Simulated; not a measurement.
# HfC, PBE: a self-consistent calculation at fixed positions

Program: an electronic-structure code (development build), plane waves with its own PAW datasets. The cell matches entry 1539502 of the Crystallography Open Database, at 0.903 times its volume per atom.

## Input

Lengths are in Å, energies in eV and positions fractional. Keys for the starting density, mixing and convergence are left out.

```yaml
crystal:
  lattice:
    - [0.0, 2.247709, 2.247709]
    - [2.247709, 0.0, 2.247709]
    - [2.247709, 2.247709, 0.0]
  atoms:
    - { symbol: Hf, position: [0.0, 0.0, 0.0] }
    - { symbol: C, position: [0.5, 0.5, 0.5] }
kpoints:
  mp_grid: { grid: [7, 7, 7], shift: [0.0, 0.0, 0.0] }
magnetization:
  spin_polarized: false
scf:
  occupations: { method: fermi_dirac }
  lower_state_search: "off"
hamiltonian:
  pseudopotentials: { kind: paw }
  xc: pbe
basis:
  ecutwfc: 420
```

## Result

- Free energy: -15973.9343 eV per cell, -7986.9672 eV per atom (its zero depends on the PAW datasets)
- Energy extrapolated to zero smearing: -15973.9291 eV per cell
- Valence electrons: 30
- k-points at the start of the run: 20
- Spin: not polarised

Electrons near each atom are the smooth valence density's integral over a sphere (radii in Å: Hf 1.40, C 1.06). The spheres may overlap, only waves up to 11 Å⁻¹ are summed, and the values aren't ionic charges.

| Atom | Electrons |
|---|---|
| Hf 1 | 24.58 |
| C 2 | 4.06 |

Long-wave Fourier components of the smooth valence density, as its integral over the cell times exp(-iG·r), in electrons:

| h k l | d, Å | Re | Im |
|---|---|---|---|
| 0 0 1 | 2.595 | 13.6 | 0.00 |
| 0 1 0 | 2.595 | 13.6 | 0.00 |
| 1 0 0 | 2.595 | 13.6 | 0.00 |
| 1 1 1 | 2.595 | 13.6 | 0.00 |
| 0 1 1 | 2.248 | 15.4 | 0.00 |
| 1 0 1 | 2.248 | 15.4 | 0.00 |
| 1 1 0 | 2.248 | 15.4 | 0.00 |
| 1 1 2 | 1.589 | 9.27 | 0.00 |
| 1 -1 0 | 1.589 | 9.27 | 0.00 |
| 0 1 -1 | 1.589 | 9.27 | 0.00 |
| 1 0 -1 | 1.589 | 9.27 | 0.00 |
| 1 2 1 | 1.589 | 9.27 | 0.00 |
| 2 1 1 | 1.589 | 9.27 | 0.00 |
| 0 1 2 | 1.355 | 6.04 | 0.00 |

This state isn't known to be the ground state.
